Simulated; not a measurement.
# Cd8P8, r2SCAN: a self-consistent calculation at fixed positions

Program: an electronic-structure code (development build), plane waves with its own PAW datasets. The cell is a known structure type with other elements put in, then strained and with its atoms displaced. It was generated, and needn't be a real material.

## Input

Lengths are in Å, energies in eV and positions fractional. Keys for the starting density, mixing and convergence are left out.

```yaml
crystal:
  lattice:
    - [6.125254, 0.011063, -0.033556]
    - [0.01411, 7.719003, -0.030081]
    - [-0.044213, -0.031077, 7.881482]
  atoms:
    - { symbol: Cd, position: [0.450879, 0.110229, 0.864334] }
    - { symbol: Cd, position: [0.055887, 0.884148, 0.367402] }
    - { symbol: Cd, position: [0.925018, 0.383955, 0.104469] }
    - { symbol: Cd, position: [0.547871, 0.622405, 0.635145] }
    - { symbol: Cd, position: [0.55881, 0.858073, 0.141811] }
    - { symbol: Cd, position: [0.961124, 0.110047, 0.61968] }
    - { symbol: Cd, position: [0.053596, 0.624597, 0.879939] }
    - { symbol: Cd, position: [0.452857, 0.368157, 0.390023] }
    - { symbol: P, position: [0.133716, 0.084034, 0.110414] }
    - { symbol: P, position: [0.352736, 0.919553, 0.598047] }
    - { symbol: P, position: [0.607118, 0.417955, 0.893604] }
    - { symbol: P, position: [0.839951, 0.555665, 0.418719] }
    - { symbol: P, position: [0.862632, 0.923301, 0.896506] }
    - { symbol: P, position: [0.642061, 0.098951, 0.390177] }
    - { symbol: P, position: [0.372766, 0.564013, 0.097508] }
    - { symbol: P, position: [0.120323, 0.435853, 0.604015] }
kpoints:
  mp_grid: { grid: [3, 3, 3], shift: [0.5, 0.0, 0.0] }
magnetization:
  spin_polarized: false
scf:
  occupations: { method: gaussian, width: 0.0135 }
  lower_state_search: "off"
hamiltonian:
  pseudopotentials: { kind: paw }
  xc: r2scan
basis:
  ecutwfc: 500
```

## Result

- Free energy: -72217.9139 eV per cell, -4513.6196 eV per atom (its zero depends on the PAW datasets)
- Energy extrapolated to zero smearing: -72217.9139 eV per cell
- Valence electrons: 200
- k-points at the start of the run: 14
- Spin: not polarised

Electrons near each atom are the smooth valence density's integral over a sphere (radii in Å: Cd 1.40, P 1.39). The spheres may overlap, only waves up to 11 Å⁻¹ are summed, and the values aren't ionic charges.

| Atom | Electrons |
|---|---|
| Cd 1 | 18.71 |
| Cd 2 | 18.73 |
| Cd 3 | 18.72 |
| Cd 4 | 18.79 |
| Cd 5 | 18.68 |
| Cd 6 | 18.74 |
| Cd 7 | 18.77 |
| Cd 8 | 18.81 |
| P 9 | 4.27 |
| P 10 | 4.33 |
| P 11 | 4.43 |
| P 12 | 4.37 |
| P 13 | 4.29 |
| P 14 | 4.35 |
| P 15 | 4.37 |
| P 16 | 4.36 |

Long-wave Fourier components of the smooth valence density, as its integral over the cell times exp(-iG·r), in electrons:

| h k l | d, Å | Re | Im |
|---|---|---|---|
| 0 0 1 | 7.881 | -0.87 | 2.29 |
| 0 1 0 | 7.719 | 0.31 | 1.81 |
| 1 0 0 | 6.125 | -1.42 | 1.72 |
| 0 1 -1 | 5.536 | -5.38 | 4.91 |
| 0 1 1 | 5.493 | -3.11 | 1.30 |
| 1 0 -1 | 4.862 | -0.54 | 3.23 |
| 1 0 1 | 4.810 | 6.03 | 3.07 |
| 1 1 0 | 4.806 | 3.88 | -3.38 |
| 1 -1 0 | 4.790 | 2.22 | -3.76 |
| 1 1 -1 | 4.128 | -47.2 | 0.18 |
| 1 -1 -1 | 4.100 | -50.9 | 2.02 |
| 1 -1 1 | 4.086 | -51.7 | 0.91 |
| 1 1 1 | 4.079 | -49.9 | -3.44 |
| 0 0 2 | 3.941 | 6.65 | 0.33 |

This state isn't known to be the ground state.
